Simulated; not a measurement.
# B3SbO6, a composed functional: a self-consistent calculation at fixed positions

Program: an electronic-structure code (development build), plane waves with its own PAW datasets. The cell is a known structure type with other elements put in, then strained and with its atoms displaced. It was generated, and needn't be a real material.

## Input

Lengths are in Å, energies in eV and positions fractional. Keys for the starting density, mixing and convergence are left out.

```yaml
crystal:
  lattice:
    - [3.475584, 2.519785, -0.015732]
    - [3.415709, -2.434452, 0.032157]
    - [1.682519, 0.081127, -6.186442]
  atoms:
    - { symbol: B, position: [0.71052, 0.2844, 0.499528] }
    - { symbol: B, position: [0.308481, 0.191263, 0.307129] }
    - { symbol: B, position: [0.802796, 0.695132, 0.692851] }
    - { symbol: Sb, position: [0.011752, 0.999036, 0.998111] }
    - { symbol: O, position: [0.387229, 0.317458, 0.455915] }
    - { symbol: O, position: [0.685786, 0.607315, 0.546385] }
    - { symbol: O, position: [0.504786, 0.089769, 0.120508] }
    - { symbol: O, position: [0.91934, 0.494805, 0.873725] }
    - { symbol: O, position: [0.791039, 0.020991, 0.684986] }
    - { symbol: O, position: [0.979783, 0.211123, 0.312341] }
kpoints:
  mp_grid: { grid: [5, 5, 3], shift: [0.5, 0.5, 0.0] }
magnetization:
  spin_polarized: false
scf:
  occupations: { method: gaussian, width: 0.1001 }
  lower_state_search: "off"
hamiltonian:
  pseudopotentials: { kind: paw }
  xc: { exchange: r2scan, correlation: pbesol }
basis:
  ecutwfc: 500
```

## Result

- Free energy: -10406.8508 eV per cell, -1040.6851 eV per atom (its zero depends on the PAW datasets)
- Energy extrapolated to zero smearing: -10406.8508 eV per cell
- Valence electrons: 60
- k-points at the start of the run: 38
- Spin: not polarised

Electrons near each atom are the smooth valence density's integral over a sphere (radii in Å: B 1.15, Sb 1.40, O 0.95). The spheres may overlap, only waves up to 11 Å⁻¹ are summed, and the values aren't ionic charges.

| Atom | Electrons |
|---|---|
| B 1 | 5.32 |
| B 2 | 5.57 |
| B 3 | 5.70 |
| Sb 4 | 12.93 |
| O 5 | 6.11 |
| O 6 | 6.15 |
| O 7 | 5.95 |
| O 8 | 5.95 |
| O 9 | 6.10 |
| O 10 | 6.07 |

Long-wave Fourier components of the smooth valence density, as its integral over the cell times exp(-iG·r), in electrons:

| h k l | d, Å | Re | Im |
|---|---|---|---|
| 0 0 1 | 6.190 | 1.56 | 0.34 |
| 1 0 0 | 4.008 | 9.79 | 10.5 |
| 0 1 0 | 3.938 | 9.44 | -11.4 |
| 1 0 1 | 3.665 | 2.64 | 0.86 |
| 0 1 1 | 3.552 | 2.78 | -1.46 |
| 1 1 0 | 3.327 | 0.85 | -0.43 |
| 1 1 1 | 3.311 | 2.46 | -0.53 |
| 0 1 -1 | 3.132 | 21.2 | 6.73 |
| 1 0 -1 | 3.128 | 20.9 | -7.73 |
| 0 0 2 | 3.095 | 9.98 | -0.02 |
| 1 0 2 | 2.683 | 5.10 | 6.92 |
| 1 1 -1 | 2.656 | 5.45 | -0.39 |
| 1 1 2 | 2.632 | 11.4 | -0.19 |
| 0 1 2 | 2.615 | 5.10 | -7.04 |

This state isn't known to be the ground state.
